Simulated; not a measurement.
# PrNi2Si2, PBE: a self-consistent calculation at fixed positions

Program: an electronic-structure code (development build), plane waves with its own PAW datasets. The cell is strained, with displaced atoms. It was generated, and needn't be a real material.

## Input

Lengths are in Å, energies in eV and positions fractional. Keys for the starting density, mixing and convergence are left out.

```yaml
crystal:
  lattice:
    - [-0.012228, 4.003275, -0.016218]
    - [3.970412, -0.012228, 0.001851]
    - [1.97689, 2.014816, -4.773993]
  atoms:
    - { symbol: Pr, position: [0.998244, 0.995881, 0.006064] }
    - { symbol: Ni, position: [0.757058, 0.263541, 0.501228] }
    - { symbol: Ni, position: [0.243959, 0.748704, 0.501901] }
    - { symbol: Si, position: [0.362337, 0.353604, 0.26436] }
    - { symbol: Si, position: [0.626605, 0.634103, 0.749679] }
kpoints:
  mp_grid: { grid: [5, 5, 4], shift: [0.5, 0.0, 0.5] }
magnetization:
  spin_polarized: false
scf:
  occupations: { method: fermi_dirac }
  lower_state_search: "off"
hamiltonian:
  pseudopotentials: { kind: paw }
  xc: pbe
basis:
  ecutwfc: 420
```

## Result

- Free energy: -19889.2252 eV per cell, -3977.8450 eV per atom (its zero depends on the PAW datasets)
- Energy extrapolated to zero smearing: -19889.0200 eV per cell
- Valence electrons: 57
- k-points at the start of the run: 50
- Spin: not polarised

Electrons near each atom are the smooth valence density's integral over a sphere (radii in Å: Pr 1.40, Ni 1.38, Si 1.40). The spheres may overlap, only waves up to 11 Å⁻¹ are summed, and the values aren't ionic charges.

| Atom | Electrons |
|---|---|
| Pr 1 | 10.50 |
| Ni 2 | 18.01 |
| Ni 3 | 18.01 |
| Si 4 | 3.81 |
| Si 5 | 3.73 |

Long-wave Fourier components of the smooth valence density, as its integral over the cell times exp(-iG·r), in electrons:

| h k l | d, Å | Re | Im |
|---|---|---|---|
| 0 0 1 | 4.767 | -23.1 | -0.02 |
| 1 0 1 | 3.702 | 3.57 | -0.16 |
| 1 0 0 | 3.680 | 6.07 | -0.01 |
| 0 1 0 | 3.666 | 3.58 | 0.15 |
| 0 1 1 | 3.664 | 5.91 | -0.14 |
| 1 -1 0 | 2.828 | -19.6 | -1.02 |
| 1 1 1 | 2.810 | -19.5 | 1.42 |
| 1 0 2 | 2.499 | 5.78 | -0.33 |
| 0 1 -1 | 2.482 | 6.04 | 0.30 |
| 0 1 2 | 2.480 | 3.70 | -0.17 |
| 1 0 -1 | 2.479 | 3.74 | 0.26 |
| 1 -1 1 | 2.439 | 28.0 | 0.42 |
| 1 1 2 | 2.426 | 27.8 | -1.64 |
| 1 -1 -1 | 2.425 | 27.9 | 1.18 |

This state isn't known to be the ground state.
